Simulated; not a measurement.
# Cs4Sb2As4, r2SCAN: a self-consistent calculation at fixed positions

Program: an electronic-structure code (development build), plane waves with its own PAW datasets. The cell is a known structure type with other elements put in, at an estimated volume. It was generated, and needn't be a real material.

## Input

Lengths are in Å, energies in eV and positions fractional. Keys for the starting density, mixing and convergence are left out.

```yaml
crystal:
  lattice:
    - [0.0, 0.0, 7.149839]
    - [7.196186, -3.838584, 3.57492]
    - [7.196186, 3.838584, -3.57492]
  atoms:
    - { symbol: Cs, position: [0.3417, 0.0125, 0.6959] }
    - { symbol: Cs, position: [0.6583, 0.9875, 0.3041] }
    - { symbol: Cs, position: [0.1583, 0.6959, 0.0125] }
    - { symbol: Cs, position: [0.8417, 0.3041, 0.9875] }
    - { symbol: Sb, position: [0.25, 0.5, 0.5] }
    - { symbol: Sb, position: [0.75, 0.5, 0.5] }
    - { symbol: As, position: [0.3189, 0.7838, 0.4216] }
    - { symbol: As, position: [0.6811, 0.2162, 0.5784] }
    - { symbol: As, position: [0.1811, 0.4216, 0.7838] }
    - { symbol: As, position: [0.8189, 0.5784, 0.2162] }
kpoints:
  mp_grid: { grid: [4, 3, 3], shift: [0.0, 0.5, 0.5] }
magnetization:
  spin_polarized: false
scf:
  occupations: { method: fermi_dirac }
  lower_state_search: "off"
hamiltonian:
  pseudopotentials: { kind: paw }
  xc: r2scan
basis:
  ecutwfc: 500
```

## Result

- Free energy: -55204.1836 eV per cell, -5520.4184 eV per atom (its zero depends on the PAW datasets)
- Energy extrapolated to zero smearing: -55204.0993 eV per cell
- Valence electrons: 126
- k-points at the start of the run: 14
- Spin: not polarised

Electrons near each atom are the smooth valence density's integral over a sphere (radii in Å: Cs 1.40, Sb 1.40, As 1.40). The spheres may overlap, only waves up to 11 Å⁻¹ are summed, and the values aren't ionic charges.

| Atom | Electrons |
|---|---|
| Cs 1 | 6.69 |
| Cs 2 | 6.69 |
| Cs 3 | 6.69 |
| Cs 4 | 6.69 |
| Sb 5 | 13.09 |
| Sb 6 | 13.09 |
| As 7 | 14.00 |
| As 8 | 14.00 |
| As 9 | 14.00 |
| As 10 | 14.00 |

Long-wave Fourier components of the smooth valence density, as its integral over the cell times exp(-iG·r), in electrons:

| h k l | d, Å | Re | Im |
|---|---|---|---|
| 0 1 1 | 7.196 | 34.8 | 0.00 |
| 0 0 1 | 6.774 | -35.7 | 0.00 |
| 0 1 0 | 6.774 | -35.7 | 0.00 |
| 1 0 -2 | 4.232 | -26.4 | 0.00 |
| 1 1 1 | 4.232 | -26.4 | 0.00 |
| 1 2 0 | 4.232 | 26.4 | 0.00 |
| 1 -1 -1 | 4.232 | 26.4 | 0.00 |
| 0 1 2 | 4.068 | -23.7 | 0.00 |
| 0 2 1 | 4.068 | -23.7 | 0.00 |
| 0 1 -1 | 3.839 | -16.4 | 0.00 |
| 0 2 2 | 3.598 | -32.1 | 0.00 |
| 2 1 -1 | 3.575 | 41.2 | 0.00 |
| 0 0 2 | 3.387 | 12.8 | 0.00 |
| 0 2 0 | 3.387 | 12.8 | 0.00 |

This state isn't known to be the ground state.
